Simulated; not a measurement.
# Ba2Zn2S2O2, r2SCAN: a self-consistent calculation at fixed positions

Program: an electronic-structure code (development build), plane waves with its own PAW datasets. The cell is strained, with displaced atoms. It was generated, and needn't be a real material.

## Input

Lengths are in Å, energies in eV and positions fractional. Keys for the starting density, mixing and convergence are left out.

```yaml
crystal:
  lattice:
    - [3.748384, 0.013557, -0.074529]
    - [1.852199, -6.428963, 0.010683]
    - [0.115079, 0.045638, -6.150236]
  atoms:
    - { symbol: Ba, position: [0.318015, 0.212451, 0.728053] }
    - { symbol: Ba, position: [0.559734, 0.804705, 0.2259] }
    - { symbol: Zn, position: [0.114121, 0.787183, 0.783228] }
    - { symbol: Zn, position: [0.942175, 0.197804, 0.214337] }
    - { symbol: S, position: [0.706655, 0.616817, 0.771387] }
    - { symbol: S, position: [0.381198, 0.355899, 0.258627] }
    - { symbol: O, position: [0.972227, 0.977321, 0.010214] }
    - { symbol: O, position: [0.06349, 0.943895, 0.437588] }
kpoints:
  mp_grid: { grid: [5, 3, 3], shift: [0.5, 0.0, 0.0] }
magnetization:
  spin_polarized: false
scf:
  occupations: { method: fermi_dirac }
  lower_state_search: "off"
hamiltonian:
  pseudopotentials: { kind: paw }
  xc: r2scan
basis:
  ecutwfc: 500
```

## Result

- Free energy: -21537.7264 eV per cell, -2692.2158 eV per atom (its zero depends on the PAW datasets)
- Energy extrapolated to zero smearing: -21537.7264 eV per cell
- Valence electrons: 68
- k-points at the start of the run: 23
- Spin: not polarised

Electrons near each atom are the smooth valence density's integral over a sphere (radii in Å: Ba 1.40, Zn 1.40, S 1.32, O 0.95). The spheres may overlap, only waves up to 11 Å⁻¹ are summed, and the values aren't ionic charges.

| Atom | Electrons |
|---|---|
| Ba 1 | 7.37 |
| Ba 2 | 7.58 |
| Zn 3 | 11.99 |
| Zn 4 | 12.04 |
| S 5 | 5.60 |
| S 6 | 5.62 |
| O 7 | 5.78 |
| O 8 | 5.69 |

Long-wave Fourier components of the smooth valence density, as the integral over the cell of the density times exp(-iG·r), in electrons:

| h k l | d, Å | Re | Im |
|---|---|---|---|
| 0 1 0 | 6.435 | 14.5 | 2.42 |
| 0 0 1 | 6.146 | 5.51 | -2.73 |
| 0 1 -1 | 4.478 | 14.6 | 5.45 |
| 0 1 1 | 4.412 | -11.4 | -3.21 |
| 1 0 0 | 3.603 | 15.3 | -5.29 |
| 1 1 0 | 3.591 | 13.7 | -2.65 |
| 0 2 0 | 3.217 | -13.3 | 3.69 |
| 1 0 1 | 3.166 | 11.3 | 3.14 |
| 1 1 1 | 3.146 | -6.59 | -2.61 |
| 0 0 2 | 3.073 | -19.8 | 1.48 |
| 1 1 -1 | 3.057 | 11.9 | 2.85 |
| 1 0 -1 | 3.054 | -4.34 | 3.35 |
| 0 2 -1 | 2.868 | -2.76 | 0.05 |
| 0 2 1 | 2.833 | -0.97 | -3.47 |

This state isn't known to be the ground state.
